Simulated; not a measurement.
# MoAs6, PBE +U with spin-orbit coupling: a self-consistent calculation at fixed positions

Program: an electronic-structure code (development build), plane waves with its own PAW datasets. The cell is a known structure type with other elements put in, at an estimated volume. It was generated, and needn't be a real material.

## Input

Lengths are in Å, energies in eV and positions fractional. Keys for the starting density, mixing and convergence are left out.

```yaml
crystal:
  lattice:
    - [2.815965, 4.877392, 0.0]
    - [-2.815965, 4.877392, 0.0]
    - [-2.815965, 1.625794, 5.143484]
  atoms:
    - { symbol: Mo, position: [0.0, 0.0, 0.0], spin: 2, spin_axis: [-0.46276, 0.26718, 0.84526] }
    - { symbol: As, position: [0.375, 0.84, 0.24] }
    - { symbol: As, position: [0.785, 0.135, 0.24] }
    - { symbol: As, position: [0.08, 0.545, 0.24] }
    - { symbol: As, position: [0.625, 0.16, 0.76] }
    - { symbol: As, position: [0.215, 0.865, 0.76] }
    - { symbol: As, position: [0.92, 0.455, 0.76] }
kpoints:
  mp_grid: { grid: [4, 5, 4], shift: [0.5, 0.0, 0.0] }
magnetization:
  noncollinear: true
  spin_orbit: true
scf:
  occupations: { method: fermi_dirac, width: 0.0382 }
hamiltonian:
  pseudopotentials: { kind: paw_fr }
  xc: pbe
  hubbard:
    projectors: all-electron-ortho-atomic
    sites: [{ species: Mo, l: d, u_eff: 1.73 }]
basis:
  ecutwfc: 420
```

## Result

- Free energy: -34078.9501 eV per cell, -4868.4214 eV per atom (its zero depends on the PAW datasets)
- Energy extrapolated to zero smearing: -34078.9420 eV per cell
- Valence electrons: 104
- k-points at the start of the run: 40
- Spin: spinor wavefunctions, with every site's spin moment under 0.01 μB

Electrons near each atom are the smooth valence density's integral over a sphere (radii in Å: Mo 1.40, As 1.40). The spheres may overlap, only waves up to 11 Å⁻¹ are summed, and the values aren't ionic charges.

| Atom | Electrons |
|---|---|
| Mo 1 | 15.46 |
| As 2 | 14.35 |
| As 3 | 14.35 |
| As 4 | 14.35 |
| As 5 | 14.35 |
| As 6 | 14.35 |
| As 7 | 14.35 |

Eigenvalues of the Hubbard occupation matrices (spin and orbital together):

- Mo 1 4d: 0.60 0.60 0.61 0.61 0.62 0.62 0.68 0.68 0.68 0.68

Long-wave Fourier components of the smooth valence density, as its integral over the cell times exp(-iG·r), in electrons:

| h k l | d, Å | Re | Im |
|---|---|---|---|
| 0 0 1 | 5.144 | 16.1 | 0.00 |
| 0 1 1 | 4.651 | 20.4 | 0.00 |
| 1 0 0 | 4.651 | 20.4 | 0.00 |
| 1 1 0 | 4.651 | 20.4 | 0.00 |
| 0 1 0 | 4.123 | 15.8 | 0.00 |
| 1 0 -1 | 4.123 | 15.8 | 0.00 |
| 1 1 1 | 4.123 | 15.8 | 0.00 |
| 1 1 -1 | 3.026 | 4.27 | 0.00 |
| 0 1 2 | 3.026 | 4.28 | 0.00 |
| 1 0 1 | 3.026 | 4.29 | 0.00 |
| 1 -1 -1 | 2.816 | -19.4 | 0.00 |
| 1 2 1 | 2.816 | -19.4 | 0.00 |
| 2 1 0 | 2.816 | -19.4 | 0.00 |
| 1 0 -2 | 2.608 | 0.30 | 0.00 |

This state isn't known to be the ground state.
